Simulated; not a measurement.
# Rh4Ho2, PBE: a self-consistent calculation at fixed positions

Program: an electronic-structure code (development build), plane waves with its own PAW datasets. The cell is a known structure type with other elements put in, at an estimated volume. It was generated, and needn't be a real material.

## Input

Lengths are in Å, energies in eV and positions fractional. Keys for the starting density, mixing and convergence are left out.

```yaml
crystal:
  lattice:
    - [0.0, 3.764214, 3.764214]
    - [3.764214, 0.0, 3.764214]
    - [3.764214, 3.764214, 0.0]
  atoms:
    - { symbol: Rh, position: [0.625, 0.625, 0.625] }
    - { symbol: Rh, position: [0.125, 0.625, 0.625] }
    - { symbol: Rh, position: [0.625, 0.625, 0.125] }
    - { symbol: Rh, position: [0.625, 0.125, 0.625] }
    - { symbol: Ho, position: [0.0, 0.0, 0.0] }
    - { symbol: Ho, position: [0.25, 0.25, 0.25] }
kpoints:
  mp_grid: { grid: [4, 4, 4], shift: [0.0, 0.0, 0.0] }
magnetization:
  spin_polarized: false
scf:
  occupations: { method: fermi_dirac, width: 0.0388 }
  lower_state_search: "off"
hamiltonian:
  pseudopotentials: { kind: paw }
  xc: pbe
basis:
  ecutwfc: 420
```

## Result

- Free energy: -48248.4374 eV per cell, -8041.4062 eV per atom (its zero depends on the PAW datasets)
- Energy extrapolated to zero smearing: -48248.2562 eV per cell
- Valence electrons: 110
- k-points at the start of the run: 8
- Spin: not polarised

Electrons near each atom are the smooth valence density's integral over a sphere (radii in Å: Rh 1.40, Ho 1.40). The spheres may overlap, only waves up to 11 Å⁻¹ are summed, and the values aren't ionic charges.

| Atom | Electrons |
|---|---|
| Rh 1 | 16.37 |
| Rh 2 | 16.37 |
| Rh 3 | 16.37 |
| Rh 4 | 16.37 |
| Ho 5 | 19.03 |
| Ho 6 | 19.03 |

Long-wave Fourier components of the smooth valence density, as its integral over the cell times exp(-iG·r), in electrons:

| h k l | d, Å | Re | Im |
|---|---|---|---|
| 0 1 0 | 4.346 | -2.50 | 2.50 |
| 1 0 0 | 4.346 | -2.50 | 2.50 |
| 1 1 1 | 4.346 | -2.50 | -2.50 |
| 0 0 1 | 4.346 | -2.50 | 2.50 |
| 0 1 -1 | 2.662 | 24.7 | 0.00 |
| 1 0 -1 | 2.662 | 24.7 | 0.00 |
| 1 1 2 | 2.662 | 24.7 | 0.00 |
| 1 2 1 | 2.662 | 24.7 | 0.00 |
| 1 -1 0 | 2.662 | 24.7 | 0.00 |
| 2 1 1 | 2.662 | 24.7 | 0.00 |
| 2 2 1 | 2.270 | 22.1 | -22.1 |
| 0 1 2 | 2.270 | 22.1 | 22.1 |
| 0 2 1 | 2.270 | 22.1 | 22.1 |
| 1 0 2 | 2.270 | 22.1 | 22.1 |

This state isn't known to be the ground state.
